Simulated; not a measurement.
# Se4As4Nd4, PBE: a self-consistent calculation at fixed positions

Program: an electronic-structure code (development build), plane waves with its own PAW datasets. The cell is disordered. It was generated, and needn't be a real material.

## Input

Lengths are in Å, energies in eV and positions fractional. Keys for the starting density, mixing and convergence are left out.

```yaml
crystal:
  lattice:
    - [6.071436, 0.758243, -0.353287]
    - [0.365663, 7.170933, -0.67782]
    - [-0.275105, 1.086086, 6.631084]
  atoms:
    - { symbol: Se, position: [0.918634, 0.29115, 0.124784] }
    - { symbol: Se, position: [0.29988, 0.56455, 0.823104] }
    - { symbol: Se, position: [0.53247, 0.144156, 0.571738] }
    - { symbol: Se, position: [0.198345, 0.373443, 0.406403] }
    - { symbol: As, position: [0.601788, 0.655698, 0.05196] }
    - { symbol: As, position: [0.596831, 0.403286, 0.324931] }
    - { symbol: As, position: [0.351197, 0.899307, 0.746358] }
    - { symbol: As, position: [0.613082, 0.81955, 0.426042] }
    - { symbol: Nd, position: [0.095899, 0.827974, 0.371695] }
    - { symbol: Nd, position: [0.852734, 0.468221, 0.701038] }
    - { symbol: Nd, position: [0.884049, 0.914172, 0.870074] }
    - { symbol: Nd, position: [0.401358, 0.120015, 0.100691] }
kpoints:
  mp_grid: { grid: [3, 3, 3], shift: [0.0, 0.5, 0.5] }
magnetization:
  spin_polarized: false
scf:
  occupations: { method: fermi_dirac }
  lower_state_search: "off"
hamiltonian:
  pseudopotentials: { kind: paw }
  xc: pbe
basis:
  ecutwfc: 420
```

## Result

- Free energy: -70624.2135 eV per cell, -5885.3511 eV per atom (its zero depends on the PAW datasets)
- Energy extrapolated to zero smearing: -70623.0227 eV per cell
- Valence electrons: 180
- k-points at the start of the run: 14
- Spin: not polarised

Electrons near each atom are the smooth valence density's integral over a sphere (radii in Å: Se 1.40, As 1.40, Nd 1.40). The spheres may overlap, only waves up to 11 Å⁻¹ are summed, and the values aren't ionic charges.

| Atom | Electrons |
|---|---|
| Se 1 | 15.07 |
| Se 2 | 15.08 |
| Se 3 | 15.21 |
| Se 4 | 15.15 |
| As 5 | 14.08 |
| As 6 | 14.23 |
| As 7 | 14.20 |
| As 8 | 14.07 |
| Nd 9 | 11.53 |
| Nd 10 | 11.55 |
| Nd 11 | 11.58 |
| Nd 12 | 11.58 |

Long-wave Fourier components of the smooth valence density, as its integral over the cell times exp(-iG·r), in electrons:

| h k l | d, Å | Re | Im |
|---|---|---|---|
| 0 1 0 | 7.073 | -7.83 | -0.24 |
| 0 0 1 | 6.683 | -8.46 | -3.67 |
| 1 0 0 | 6.005 | -25.9 | -0.16 |
| 0 1 1 | 5.067 | -22.9 | 14.5 |
| 1 1 0 | 5.062 | -8.09 | -8.89 |
| 1 0 -1 | 4.683 | -0.95 | 6.20 |
| 0 1 -1 | 4.672 | 16.5 | -2.67 |
| 1 0 1 | 4.278 | 20.5 | 3.83 |
| 1 -1 0 | 4.210 | -7.61 | 3.69 |
| 1 1 -1 | 4.072 | 23.1 | -21.1 |
| 1 1 1 | 4.000 | 6.53 | -18.0 |
| 1 -1 -1 | 3.757 | 11.7 | 30.0 |
| 0 2 0 | 3.536 | -2.16 | 25.6 |
| 1 -1 1 | 3.395 | 7.70 | -9.02 |

This state isn't known to be the ground state.
